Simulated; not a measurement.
# Tl4O6C2, a composed functional: a self-consistent calculation at fixed positions

Program: an electronic-structure code (development build), plane waves with its own PAW datasets. The cell is strained, with displaced atoms. It was generated, and needn't be a real material.

## Input

Lengths are in Å, energies in eV and positions fractional. Keys for the starting density, mixing and convergence are left out.

```yaml
crystal:
  lattice:
    - [0.01228, 5.284715, 0.047373]
    - [6.059325, -2.628027, -0.031701]
    - [-2.193032, 2.581041, -6.169014]
  atoms:
    - { symbol: Tl, position: [0.065271, 0.832804, 0.720147] }
    - { symbol: Tl, position: [0.936739, 0.167256, 0.289605] }
    - { symbol: Tl, position: [0.387427, 0.487831, 0.746552] }
    - { symbol: Tl, position: [0.624021, 0.528802, 0.287022] }
    - { symbol: O, position: [0.375606, 0.207768, 0.986218] }
    - { symbol: O, position: [0.156307, 0.801972, 0.004612] }
    - { symbol: O, position: [0.615475, 0.806644, 0.008779] }
    - { symbol: O, position: [0.804075, 0.182834, 0.975414] }
    - { symbol: O, position: [0.657419, 0.990998, 0.659148] }
    - { symbol: O, position: [0.324793, 0.007826, 0.338638] }
    - { symbol: C, position: [0.619171, 0.133749, 0.888952] }
    - { symbol: C, position: [0.378449, 0.87734, 0.126389] }
kpoints:
  mp_grid: { grid: [4, 3, 3], shift: [0.5, 0.5, 0.0] }
magnetization:
  spin_polarized: false
scf:
  occupations: { method: fermi_dirac, width: 0.0158 }
  lower_state_search: "off"
hamiltonian:
  pseudopotentials: { kind: paw }
  xc:
    exchange: { pbe: { weight: 1.0, kappa: 0.692, mu: 0.1794 } }
    correlation: pbesol
basis:
  ecutwfc: 420
```

## Result

- Free energy: -49443.5953 eV per cell, -4120.2996 eV per atom (its zero depends on the PAW datasets)
- Energy extrapolated to zero smearing: -49443.5953 eV per cell
- Valence electrons: 96
- k-points at the start of the run: 18
- Spin: not polarised

Electrons near each atom are the smooth valence density's integral over a sphere (radii in Å: Tl 1.40, O 0.95, C 1.06). The spheres may overlap, only waves up to 11 Å⁻¹ are summed, and the values aren't ionic charges.

| Atom | Electrons |
|---|---|
| Tl 1 | 11.20 |
| Tl 2 | 11.16 |
| Tl 3 | 11.22 |
| Tl 4 | 11.17 |
| O 5 | 5.77 |
| O 6 | 5.68 |
| O 7 | 5.82 |
| O 8 | 6.06 |
| O 9 | 5.65 |
| O 10 | 5.75 |
| C 11 | 5.46 |
| C 12 | 4.83 |

Long-wave Fourier components of the smooth valence density, as the integral over the cell of the density times exp(-iG·r), in electrons:

| h k l | d, Å | Re | Im |
|---|---|---|---|
| 0 0 1 | 6.195 | 13.6 | 1.14 |
| 0 1 0 | 5.718 | 12.8 | 1.01 |
| 0 1 -1 | 5.142 | 15.3 | 0.22 |
| 1 0 0 | 4.726 | -9.11 | 0.46 |
| 1 -1 1 | 4.674 | -6.81 | -0.49 |
| 1 -1 0 | 4.300 | 4.46 | -0.50 |
| 1 0 1 | 4.253 | 3.64 | -1.90 |
| 0 1 1 | 3.640 | -4.55 | -0.25 |
| 1 0 -1 | 3.403 | -11.2 | -0.17 |
| 1 -1 2 | 3.341 | -10.6 | 2.01 |
| 1 1 0 | 3.217 | 17.2 | 0.61 |
| 0 1 -2 | 3.208 | -1.70 | 1.21 |
| 1 -2 1 | 3.204 | 15.3 | -0.55 |
| 0 0 2 | 3.097 | -12.0 | 4.82 |

This state isn't known to be the ground state.
